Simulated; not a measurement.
# K4Sn4Na2Sb2, r2SCAN with spin-orbit coupling: a self-consistent calculation at fixed positions

Program: an electronic-structure code (development build), plane waves with its own PAW datasets. The cell is a known structure type with other elements put in, at an estimated volume. It was generated, and needn't be a real material.

## Input

Lengths are in Å, energies in eV and positions fractional. Keys for the starting density, mixing and convergence are left out.

```yaml
crystal:
  lattice:
    - [0.0, 0.0, 6.945844]
    - [6.968484, 0.0, 0.0]
    - [3.484242, 7.806043, -3.472922]
  atoms:
    - { symbol: K, position: [0.82266, 0.41528, 0.64532] }
    - { symbol: K, position: [0.17734, 0.58472, 0.35468] }
    - { symbol: K, position: [0.67734, 0.0606, 0.35468] }
    - { symbol: K, position: [0.32266, 0.9394, 0.64532] }
    - { symbol: Sn, position: [0.59868, 0.6155, 0.19736] }
    - { symbol: Sn, position: [0.40132, 0.3845, 0.80264] }
    - { symbol: Sn, position: [0.90132, 0.81286, 0.80264] }
    - { symbol: Sn, position: [0.09868, 0.18714, 0.19736] }
    - { symbol: Na, position: [0.25, 0.0, 0.0] }
    - { symbol: Na, position: [0.75, 0.0, 0.0] }
    - { symbol: Sb, position: [0.75, 0.5, 0.0] }
    - { symbol: Sb, position: [0.25, 0.5, 0.0] }
kpoints:
  mp_grid: { grid: [3, 3, 3], shift: [0.0, 0.0, 0.0] }
magnetization:
  noncollinear: true
  spin_orbit: true
scf:
  occupations: { method: methfessel_paxton, width: 0.0133 }
hamiltonian:
  pseudopotentials: { kind: paw_fr }
  xc: r2scan
basis:
  ecutwfc: 500
```

## Result

- Free energy: -46237.1150 eV per cell, -3853.0929 eV per atom (its zero depends on the PAW datasets)
- Energy extrapolated to zero smearing: -46237.1149 eV per cell
- Valence electrons: 140
- k-points at the start of the run: 27 (the crystal's symmetry wasn't imposed)
- Spin: spinor wavefunctions, with every site's spin moment under 0.01 μB

Electrons near each atom are the smooth valence density's integral over a sphere (radii in Å: K 1.40, Sn 1.40, Na 1.40, Sb 1.40). The spheres may overlap, only waves up to 11 Å⁻¹ are summed, and the values aren't ionic charges.

| Atom | Electrons |
|---|---|
| K 1 | 7.85 |
| K 2 | 7.85 |
| K 3 | 7.85 |
| K 4 | 7.85 |
| Sn 5 | 12.39 |
| Sn 6 | 12.39 |
| Sn 7 | 12.39 |
| Sn 8 | 12.39 |
| Na 9 | 8.36 |
| Na 10 | 8.36 |
| Sb 11 | 13.26 |
| Sb 12 | 13.26 |

Long-wave Fourier components of the smooth valence density, as its integral over the cell times exp(-iG·r), in electrons:

| h k l | d, Å | Re | Im |
|---|---|---|---|
| 0 0 1 | 7.806 | 41.3 | 0.00 |
| 0 1 0 | 6.363 | -17.6 | 0.00 |
| 0 1 1 | 6.363 | -17.6 | 0.00 |
| 0 1 -1 | 4.170 | -6.12 | 0.00 |
| 0 1 2 | 4.170 | -6.12 | 0.00 |
| 1 1 -1 | 4.162 | 18.3 | 0.00 |
| 1 -1 0 | 4.162 | 18.3 | 0.00 |
| 1 1 1 | 4.162 | -18.3 | 0.00 |
| 1 -1 -2 | 4.162 | -18.3 | 0.00 |
| 0 0 2 | 3.903 | -1.71 | 0.00 |
| 0 2 1 | 3.484 | -21.4 | 0.00 |
| 2 0 -1 | 3.473 | 26.1 | 0.00 |
| 0 2 0 | 3.182 | 35.0 | 0.00 |
| 0 2 2 | 3.182 | 35.0 | 0.00 |

This state isn't known to be the ground state.
